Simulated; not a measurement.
# As3Sn4P12Fe4, r2SCAN: a self-consistent calculation at fixed positions

Program: an electronic-structure code (development build), plane waves with its own PAW datasets. The cell is a stack of two films. It was generated, and needn't be a real material.

## Input

Lengths are in Å, energies in eV and positions fractional. Keys for the starting density, mixing and convergence are left out.

```yaml
crystal:
  lattice:
    - [6.141637, -0.035148, -0.027186]
    - [-0.65335, 11.078792, 0.023882]
    - [-0.033848, 0.014406, 7.600865]
  atoms:
    - { symbol: As, position: [0.959274, 0.791238, 0.207155] }
    - { symbol: Sn, position: [0.027916, 0.206021, 0.068045] }
    - { symbol: Sn, position: [0.386905, 0.344397, 0.023328] }
    - { symbol: Sn, position: [0.604458, 0.651593, 0.257484] }
    - { symbol: Sn, position: [0.309889, 0.92948, 0.16754] }
    - { symbol: As, position: [0.672436, 0.068578, 0.119605] }
    - { symbol: As, position: [0.241573, 0.512305, 0.308209] }
    - { symbol: P, position: [0.41932, 0.460727, 0.461008] }
    - { symbol: P, position: [0.425667, 0.96019, 0.46374] }
    - { symbol: P, position: [0.422326, 0.707029, 0.460869] }
    - { symbol: P, position: [0.429521, 0.21041, 0.462923] }
    - { symbol: Fe, position: [0.923009, 0.458721, 0.464109] }
    - { symbol: Fe, position: [0.42722, 0.458435, 0.732582] }
    - { symbol: Fe, position: [0.927898, 0.956565, 0.462115] }
    - { symbol: Fe, position: [0.423131, 0.963838, 0.729617] }
    - { symbol: P, position: [0.684506, 0.584282, 0.593758] }
    - { symbol: P, position: [0.171012, 0.330999, 0.607643] }
    - { symbol: P, position: [0.166, 0.587016, 0.857389] }
    - { symbol: P, position: [0.669478, 0.333509, 0.8611] }
    - { symbol: P, position: [0.163914, 0.83563, 0.596503] }
    - { symbol: P, position: [0.677944, 0.089723, 0.603081] }
    - { symbol: P, position: [0.681795, 0.835833, 0.868707] }
    - { symbol: P, position: [0.176232, 0.087475, 0.857152] }
kpoints:
  mp_grid: { grid: [3, 2, 3], shift: [0.5, 0.0, 0.0] }
magnetization:
  spin_polarized: false
scf:
  occupations: { method: methfessel_paxton, width: 0.0251 }
  lower_state_search: "off"
hamiltonian:
  pseudopotentials: { kind: paw }
  xc: r2scan
basis:
  ecutwfc: 500
```

## Result

- Free energy: -65772.5259 eV per cell, -2859.6750 eV per atom (its zero depends on the PAW datasets)
- Energy extrapolated to zero smearing: -65772.5259 eV per cell
- Valence electrons: 225
- k-points at the start of the run: 10
- Spin: not polarised

Electrons near each atom are the smooth valence density's integral over a sphere (radii in Å: As 1.40, Sn 1.40, P 1.39, Fe 1.40). The spheres may overlap, only waves up to 11 Å⁻¹ are summed, and the values aren't ionic charges.

| Atom | Electrons |
|---|---|
| As 1 | 13.93 |
| Sn 2 | 12.38 |
| Sn 3 | 12.56 |
| Sn 4 | 12.70 |
| Sn 5 | 12.31 |
| As 6 | 13.82 |
| As 7 | 15.04 |
| P 8 | 6.75 |
| P 9 | 5.17 |
| P 10 | 5.04 |
| P 11 | 4.25 |
| Fe 12 | 15.49 |
| Fe 13 | 16.44 |
| Fe 14 | 15.34 |
| Fe 15 | 16.29 |
| P 16 | 4.70 |
| P 17 | 4.58 |
| P 18 | 3.92 |
| P 19 | 4.63 |
| P 20 | 4.60 |
| P 21 | 4.59 |
| P 22 | 3.93 |
| P 23 | 4.44 |

Long-wave Fourier components of the smooth valence density, as its integral over the cell times exp(-iG·r), in electrons:

| h k l | d, Å | Re | Im |
|---|---|---|---|
| 0 1 0 | 11.075 | 2.97 | 1.22 |
| 0 0 1 | 7.601 | -13.5 | -24.3 |
| 0 1 1 | 6.278 | 35.5 | -21.4 |
| 0 1 -1 | 6.256 | -2.17 | -17.5 |
| 1 0 0 | 6.129 | -16.7 | -18.6 |
| 0 2 0 | 5.537 | 48.9 | 24.7 |
| 1 -1 0 | 5.515 | 13.5 | 10.3 |
| 1 1 0 | 5.221 | -0.29 | 16.7 |
| 1 0 -1 | 4.791 | -20.3 | 21.0 |
| 1 0 1 | 4.751 | -2.46 | -31.7 |
| 1 -1 -1 | 4.484 | -2.21 | 5.72 |
| 0 2 1 | 4.484 | -51.0 | 3.93 |
| 0 2 -1 | 4.468 | -20.4 | -23.5 |
| 1 -1 1 | 4.444 | 12.8 | -3.19 |

This state isn't known to be the ground state.
